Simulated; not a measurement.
# Sr2H2I2, r2SCAN with spin-orbit coupling: a self-consistent calculation at fixed positions

Program: an electronic-structure code (development build), plane waves with its own PAW datasets. The cell is a known structure type with other elements put in, then strained and with its atoms displaced. It was generated, and needn't be a real material.

## Input

Lengths are in Å, energies in eV and positions fractional. Keys for the starting density, mixing and convergence are left out.

```yaml
crystal:
  lattice:
    - [4.506959, -0.004887, 0.031165]
    - [-0.004887, 4.536006, 0.026076]
    - [0.053407, 0.044687, 7.709386]
  atoms:
    - { symbol: Sr, position: [0.977485, 0.506061, 0.163707] }
    - { symbol: Sr, position: [0.492438, 0.042377, 0.851217] }
    - { symbol: H, position: [0.006051, 0.993043, 0.997777] }
    - { symbol: H, position: [0.506533, 0.482566, 0.999915] }
    - { symbol: I, position: [0.027496, 0.494417, 0.685517] }
    - { symbol: I, position: [0.512613, 0.987086, 0.307666] }
kpoints:
  mp_grid: { grid: [4, 4, 3], shift: [0.0, 0.5, 0.5] }
magnetization:
  noncollinear: true
  spin_orbit: true
scf:
  occupations: { method: cold, width: 0.1416 }
hamiltonian:
  pseudopotentials: { kind: paw_fr }
  xc: r2scan
basis:
  ecutwfc: 500
```

## Result

- Free energy: -22173.2603 eV per cell, -3695.5434 eV per atom (its zero depends on the PAW datasets)
- Energy extrapolated to zero smearing: -22173.2603 eV per cell
- Valence electrons: 56
- k-points at the start of the run: 24
- Spin: spinor wavefunctions, with every site's spin moment under 0.01 μB

Electrons near each atom are the smooth valence density's integral over a sphere (radii in Å: Sr 1.40, H 0.66, I 1.40). The spheres may overlap, only waves up to 11 Å⁻¹ are summed, and the values aren't ionic charges.

| Atom | Electrons |
|---|---|
| Sr 1 | 7.98 |
| Sr 2 | 8.00 |
| H 3 | 0.66 |
| H 4 | 0.66 |
| I 5 | 15.17 |
| I 6 | 15.18 |

Long-wave Fourier components of the smooth valence density, as its integral over the cell times exp(-iG·r), in electrons:

| h k l | d, Å | Re | Im |
|---|---|---|---|
| 0 0 1 | 7.708 | -0.13 | -0.66 |
| 0 1 0 | 4.536 | -0.26 | -0.97 |
| 1 0 0 | 4.507 | -0.22 | -0.61 |
| 0 1 1 | 3.929 | 3.68 | -14.2 |
| 1 0 1 | 3.914 | 2.90 | 13.6 |
| 0 1 -1 | 3.890 | -1.95 | 12.0 |
| 1 0 -1 | 3.867 | -4.74 | -12.0 |
| 0 0 2 | 3.854 | -20.1 | -0.31 |
| 1 -1 0 | 3.201 | -28.8 | 1.30 |
| 1 1 0 | 3.193 | -29.2 | 2.07 |
| 1 1 1 | 2.969 | 1.63 | 0.44 |
| 1 -1 1 | 2.958 | 4.11 | -2.22 |
| 1 -1 -1 | 2.954 | 4.05 | -3.43 |
| 0 1 2 | 2.954 | 0.76 | 22.0 |

This state isn't known to be the ground state.
